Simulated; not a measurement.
# SbC3H9, r2SCAN: a self-consistent calculation at fixed positions

Program: an electronic-structure code (development build), plane waves with its own PAW datasets. The system is an isolated atom, molecule or cluster in a periodic box.

## Input

Lengths are in Å, energies in eV and positions fractional. Keys for the starting density, mixing and convergence are left out.

```yaml
crystal:
  lattice:
    - [14.513732, 0.0, 0.0]
    - [0.0, 14.513732, 0.0]
    - [0.0, 0.0, 14.513732]
  atoms:
    - { symbol: Sb, position: [0.5, 0.5, 0.5] }
    - { symbol: C, position: [0.637123463, 0.5, 0.5] }
    - { symbol: H, position: [0.661906889, 0.5, 0.570894187] }
    - { symbol: H, position: [0.661906889, 0.438603833, 0.464552907] }
    - { symbol: H, position: [0.661906889, 0.561396167, 0.464552907] }
    - { symbol: C, position: [0.431438269, 0.618752402, 0.5] }
    - { symbol: H, position: [0.419046556, 0.640215479, 0.570894187] }
    - { symbol: H, position: [0.472217196, 0.670913562, 0.464552907] }
    - { symbol: H, position: [0.365875915, 0.609517395, 0.464552907] }
    - { symbol: C, position: [0.431438269, 0.381247598, 0.5] }
    - { symbol: H, position: [0.419046556, 0.359784521, 0.570894187] }
    - { symbol: H, position: [0.365875915, 0.390482605, 0.464552907] }
    - { symbol: H, position: [0.472217196, 0.329086438, 0.464552907] }
kpoints:
  mp_grid: { grid: [1, 1, 1], shift: [0.0, 0.0, 0.0] }
magnetization:
  spin_polarized: false
scf:
  occupations: { method: gaussian, width: 0.1443 }
  lower_state_search: "off"
hamiltonian:
  pseudopotentials: { kind: paw }
  xc: r2scan
basis:
  ecutwfc: 500
```

## Result

- Free energy: -7395.6516 eV per cell, -568.8963 eV per atom (its zero depends on the PAW datasets)
- Energy extrapolated to zero smearing: -7395.6516 eV per cell
- Valence electrons: 36
- k-points at the start of the run: 1
- Spin: not polarised

Electrons near each atom are the smooth valence density's integral over a sphere (radii in Å: Sb 1.40, C 1.06, H 0.66). The spheres may overlap, only waves up to 11 Å⁻¹ are summed, and the values aren't ionic charges.

| Atom | Electrons |
|---|---|
| Sb 1 | 13.82 |
| C 2 | 4.51 |
| H 3 | 0.88 |
| H 4 | 0.87 |
| H 5 | 0.87 |
| C 6 | 4.51 |
| H 7 | 0.88 |
| H 8 | 0.87 |
| H 9 | 0.87 |
| C 10 | 4.51 |
| H 11 | 0.88 |
| H 12 | 0.87 |
| H 13 | 0.87 |

Long-wave Fourier components of the smooth valence density, as its integral over the cell times exp(-iG·r), in electrons:

| h k l | d, Å | Re | Im |
|---|---|---|---|
| 0 0 1 | 14.514 | -34.7 | -0.04 |
| 0 1 0 | 14.514 | -30.8 | 0.00 |
| 1 0 0 | 14.514 | -30.8 | -0.56 |
| 0 1 1 | 10.263 | 29.7 | 0.00 |
| 0 1 -1 | 10.263 | 29.7 | 0.00 |
| 1 0 1 | 10.263 | 29.7 | 0.54 |
| 1 0 -1 | 10.263 | 29.7 | 0.54 |
| 1 1 0 | 10.263 | 26.3 | -1.04 |
| 1 -1 0 | 10.263 | 26.3 | -1.04 |
| 1 1 1 | 8.380 | -25.4 | 1.02 |
| 1 1 -1 | 8.380 | -25.4 | 0.97 |
| 1 -1 1 | 8.380 | -25.4 | 1.02 |
| 1 -1 -1 | 8.380 | -25.4 | 0.97 |
| 0 0 2 | 7.257 | 31.0 | 0.19 |

This state isn't known to be the ground state.
